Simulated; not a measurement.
# CdSnNa2S4, PBE: a self-consistent calculation at fixed positions

Program: an electronic-structure code (development build), plane waves with its own PAW datasets. The cell is a slab in vacuum. It was generated, and needn't be a real material.

## Input

Lengths are in Å, energies in eV and positions fractional. Keys for the starting density, mixing and convergence are left out.

```yaml
crystal:
  lattice:
    - [6.667832, 0.0, 0.0]
    - [3.359318, 5.807013, 0.0]
    - [0.0, 0.0, 21.49612771]
  atoms:
    - { symbol: Cd, position: [0.799905, 0.301219, 0.50809277] }
    - { symbol: Sn, position: [0.135971, 0.642026, 0.43813973] }
    - { symbol: Na, position: [0.549636, 0.903893, 0.57729541] }
    - { symbol: Na, position: [0.510682, 0.930441, 0.39542006] }
    - { symbol: S, position: [0.431309, 0.593482, 0.52960574] }
    - { symbol: S, position: [0.079789, 0.346299, 0.42711818] }
    - { symbol: S, position: [0.005155, 0.324891, 0.60457995] }
    - { symbol: S, position: [0.784853, 0.961501, 0.46949108] }
kpoints:
  mp_grid: { grid: [3, 3, 1], shift: [0.5, 0.5, 0.0] }
magnetization:
  spin_polarized: false
scf:
  occupations: { method: fermi_dirac }
  lower_state_search: "off"
hamiltonian:
  pseudopotentials: { kind: paw }
  xc: pbe
efield:
  axis: 3
  dipole_correction: true
  amplitude: 0.26
basis:
  ecutwfc: 420
```

## Result

- Free energy: -20861.4291 eV per cell, -2607.6786 eV per atom (its zero depends on the PAW datasets)
- Energy extrapolated to zero smearing: -20861.3106 eV per cell
- Valence electrons: 76
- k-points at the start of the run: 5
- Spin: not polarised

Electrons near each atom are the smooth valence density's integral over a sphere (radii in Å: Cd 1.40, Sn 1.40, Na 1.40, S 1.32). The spheres may overlap, only waves up to 11 Å⁻¹ are summed, and the values aren't ionic charges.

| Atom | Electrons |
|---|---|
| Cd 1 | 18.89 |
| Sn 2 | 12.41 |
| Na 3 | 8.14 |
| Na 4 | 8.23 |
| S 5 | 5.26 |
| S 6 | 5.40 |
| S 7 | 5.01 |
| S 8 | 5.42 |

Long-wave Fourier components of the smooth valence density, as the integral over the cell of the density times exp(-iG·r), in electrons:

| h k l | d, Å | Re | Im |
|---|---|---|---|
| 0 0 1 | 21.496 | -69.1 | -4.51 |
| 0 0 2 | 10.748 | 51.2 | 7.67 |
| 0 0 3 | 7.165 | -28.7 | -8.53 |
| 0 1 0 | 5.807 | -3.69 | -4.39 |
| 1 1 0 | 5.793 | -0.73 | -6.51 |
| 1 0 0 | 5.772 | 3.64 | 11.0 |
| 0 1 1 | 5.606 | 9.18 | 4.25 |
| 0 1 -1 | 5.606 | -0.29 | 5.54 |
| 1 1 1 | 5.594 | 4.61 | 7.77 |
| 1 1 -1 | 5.594 | -9.18 | 3.11 |
| 1 0 1 | 5.574 | -8.51 | -12.7 |
| 1 0 -1 | 5.574 | 0.64 | -10.2 |
| 0 0 4 | 5.374 | 8.98 | 6.86 |
| 0 1 2 | 5.109 | -14.1 | -6.24 |

This state isn't known to be the ground state.
